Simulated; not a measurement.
# BiYb, PBE: a self-consistent calculation at fixed positions

Program: an electronic-structure code (development build), plane waves with its own PAW datasets. The cell is a known structure type with other elements put in, at an estimated volume. It was generated, and needn't be a real material.

## Input

Lengths are in Å, energies in eV and positions fractional. Keys for the starting density, mixing and convergence are left out.

```yaml
crystal:
  lattice:
    - [3.69721, 0.0, 0.0]
    - [0.0, 3.69721, 0.0]
    - [0.0, 0.0, 3.69721]
  atoms:
    - { symbol: Bi, position: [0.0, 0.0, 0.0] }
    - { symbol: Yb, position: [0.5, 0.5, 0.5] }
kpoints:
  mp_grid: { grid: [5, 5, 5], shift: [0.5, 0.5, 0.5] }
magnetization:
  spin_polarized: false
scf:
  occupations: { method: fermi_dirac }
  lower_state_search: "off"
hamiltonian:
  pseudopotentials: { kind: paw }
  xc: pbe
basis:
  ecutwfc: 420
```

## Result

- Free energy: -26192.5307 eV per cell, -13096.2653 eV per atom (its zero depends on the PAW datasets)
- Energy extrapolated to zero smearing: -26192.4823 eV per cell
- Valence electrons: 39
- k-points at the start of the run: 10
- Spin: not polarised

Electrons near each atom are the smooth valence density's integral over a sphere (radii in Å: Bi 1.40, Yb 1.40). The spheres may overlap, only waves up to 11 Å⁻¹ are summed, and the values aren't ionic charges.

| Atom | Electrons |
|---|---|
| Bi 1 | 13.06 |
| Yb 2 | 22.13 |

Long-wave Fourier components of the smooth valence density, as its integral over the cell times exp(-iG·r), in electrons:

| h k l | d, Å | Re | Im |
|---|---|---|---|
| 0 0 1 | 3.697 | -8.64 | 0.00 |
| 0 1 0 | 3.697 | -8.64 | 0.00 |
| 1 0 0 | 3.697 | -8.64 | 0.00 |
| 0 1 1 | 2.614 | 21.7 | 0.00 |
| 0 1 -1 | 2.614 | 21.7 | 0.00 |
| 1 0 1 | 2.614 | 21.7 | 0.00 |
| 1 0 -1 | 2.614 | 21.7 | 0.00 |
| 1 1 0 | 2.614 | 21.7 | 0.00 |
| 1 -1 0 | 2.614 | 21.7 | 0.00 |
| 1 1 1 | 2.135 | -7.92 | 0.00 |
| 1 1 -1 | 2.135 | -7.92 | 0.00 |
| 1 -1 1 | 2.135 | -7.92 | 0.00 |
| 1 -1 -1 | 2.135 | -7.92 | 0.00 |
| 0 0 2 | 1.849 | 14.5 | 0.00 |

This state isn't known to be the ground state.
